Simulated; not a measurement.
# NaO2, a composed functional: a self-consistent calculation at fixed positions

Program: an electronic-structure code (development build), plane waves with its own PAW datasets. The system is an isolated atom, molecule or cluster in a periodic box.

## Input

Lengths are in Å, energies in eV and positions fractional. Keys for the starting density, mixing and convergence are left out.

```yaml
crystal:
  lattice:
    - [15.532314, 0.0, 0.0]
    - [0.0, 15.532314, 0.0]
    - [0.0, 0.0, 15.532314]
  atoms:
    - { symbol: Na, position: [0.5, 0.5, 0.5] }
    - { symbol: O, position: [0.5, 0.5, 0.62450575] }
    - { symbol: O, position: [0.5, 0.5, 0.37549425] }
kpoints:
  mp_grid: { grid: [1, 1, 1], shift: [0.0, 0.0, 0.0] }
magnetization:
  spin_polarized: false
scf:
  occupations: { method: gaussian, width: 0.0303 }
  lower_state_search: "off"
hamiltonian:
  pseudopotentials: { kind: paw }
  xc: { exchange: { rpbe: 0.32, pbe: 0.68 }, correlation: pbe }
basis:
  ecutwfc: 420
```

## Result

- Free energy: -2613.1126 eV per cell, -871.0375 eV per atom (its zero depends on the PAW datasets)
- Energy extrapolated to zero smearing: -2613.0779 eV per cell
- Valence electrons: 21
- k-points at the start of the run: 1
- Spin: not polarised

Electrons near each atom are the smooth valence density's integral over a sphere (radii in Å: Na 1.40, O 0.95). The spheres may overlap, only waves up to 11 Å⁻¹ are summed, and the values aren't ionic charges.

| Atom | Electrons |
|---|---|
| Na 1 | 8.77 |
| O 2 | 5.22 |
| O 3 | 5.22 |

Long-wave Fourier components of the smooth valence density, as its integral over the cell times exp(-iG·r), in electrons:

| h k l | d, Å | Re | Im |
|---|---|---|---|
| 0 0 1 | 15.532 | -17.1 | 0.00 |
| 0 1 0 | 15.532 | -20.7 | 0.00 |
| 1 0 0 | 15.532 | -20.7 | 0.00 |
| 0 1 1 | 10.983 | 16.9 | 0.00 |
| 0 1 -1 | 10.983 | 16.9 | 0.00 |
| 1 0 1 | 10.983 | 16.9 | 0.00 |
| 1 0 -1 | 10.983 | 16.9 | 0.00 |
| 1 1 0 | 10.983 | 20.5 | 0.00 |
| 1 -1 0 | 10.983 | 20.5 | 0.00 |
| 1 1 1 | 8.968 | -16.7 | 0.00 |
| 1 1 -1 | 8.968 | -16.7 | 0.00 |
| 1 -1 1 | 8.968 | -16.7 | 0.00 |
| 1 -1 -1 | 8.968 | -16.7 | 0.00 |
| 0 0 2 | 7.766 | 8.06 | 0.00 |

This state isn't known to be the ground state.
